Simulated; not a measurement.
# Ir9Ce3, PBE: a self-consistent calculation at fixed positions

Program: an electronic-structure code (development build), plane waves with its own PAW datasets. The cell is disordered. It was generated, and needn't be a real material.

## Input

Lengths are in Å, energies in eV and positions fractional. Keys for the starting density, mixing and convergence are left out.

```yaml
crystal:
  lattice:
    - [5.948369, 0.711206, 0.175664]
    - [0.83425, 6.979611, 0.388762]
    - [0.987552, -1.747205, 5.559419]
  atoms:
    - { symbol: Ir, position: [0.281972, 0.435505, 0.658353] }
    - { symbol: Ir, position: [0.518546, 0.697169, 0.771571] }
    - { symbol: Ir, position: [0.125115, 0.437164, 0.0728] }
    - { symbol: Ir, position: [0.960764, 0.770788, 0.806897] }
    - { symbol: Ir, position: [0.63666, 0.314099, 0.327162] }
    - { symbol: Ir, position: [0.904161, 0.463505, 0.533933] }
    - { symbol: Ir, position: [0.955186, 0.130088, 0.971888] }
    - { symbol: Ir, position: [0.023598, 0.101133, 0.541644] }
    - { symbol: Ce, position: [0.327076, 0.698283, 0.361862] }
    - { symbol: Ce, position: [0.573022, 0.035809, 0.601408] }
    - { symbol: Ce, position: [0.372699, 0.063351, 0.139877] }
    - { symbol: Ir, position: [0.625384, 0.406087, 0.942626] }
kpoints:
  mp_grid: { grid: [3, 3, 3], shift: [0.5, 0.0, 0.5] }
magnetization:
  spin_polarized: false
scf:
  occupations: { method: fermi_dirac }
  lower_state_search: "off"
hamiltonian:
  pseudopotentials: { kind: paw }
  xc: pbe
basis:
  ecutwfc: 420
```

## Result

- Free energy: -127142.1232 eV per cell, -10595.1769 eV per atom (its zero depends on the PAW datasets)
- Energy extrapolated to zero smearing: -127141.8390 eV per cell
- Valence electrons: 189
- k-points at the start of the run: 14
- Spin: not polarised

Electrons near each atom are the smooth valence density's integral over a sphere (radii in Å: Ir 1.40, Ce 1.40). The spheres may overlap, only waves up to 11 Å⁻¹ are summed, and the values aren't ionic charges.

| Atom | Electrons |
|---|---|
| Ir 1 | 16.41 |
| Ir 2 | 16.24 |
| Ir 3 | 15.98 |
| Ir 4 | 16.00 |
| Ir 5 | 16.44 |
| Ir 6 | 16.33 |
| Ir 7 | 16.32 |
| Ir 8 | 16.14 |
| Ce 9 | 9.66 |
| Ce 10 | 9.60 |
| Ce 11 | 9.67 |
| Ir 12 | 16.19 |

Long-wave Fourier components of the smooth valence density, as its integral over the cell times exp(-iG·r), in electrons:

| h k l | d, Å | Re | Im |
|---|---|---|---|
| 0 1 0 | 6.586 | -26.2 | -24.9 |
| 1 0 0 | 5.677 | 9.15 | 1.60 |
| 0 0 1 | 5.620 | -2.16 | 26.9 |
| 1 1 0 | 5.065 | 19.2 | -5.78 |
| 0 1 -1 | 4.991 | 22.1 | 3.31 |
| 1 0 1 | 4.529 | -3.99 | 8.13 |
| 1 -1 0 | 3.802 | 1.07 | 10.1 |
| 0 1 1 | 3.799 | -21.4 | -4.20 |
| 1 1 -1 | 3.779 | 5.90 | 5.83 |
| 1 1 1 | 3.746 | -0.33 | 0.18 |
| 1 -1 1 | 3.718 | -1.99 | 22.6 |
| 1 0 -1 | 3.612 | 4.64 | -5.75 |
| 0 2 0 | 3.293 | 9.13 | 3.69 |
| 1 2 0 | 3.279 | 4.38 | -20.3 |

This state isn't known to be the ground state.
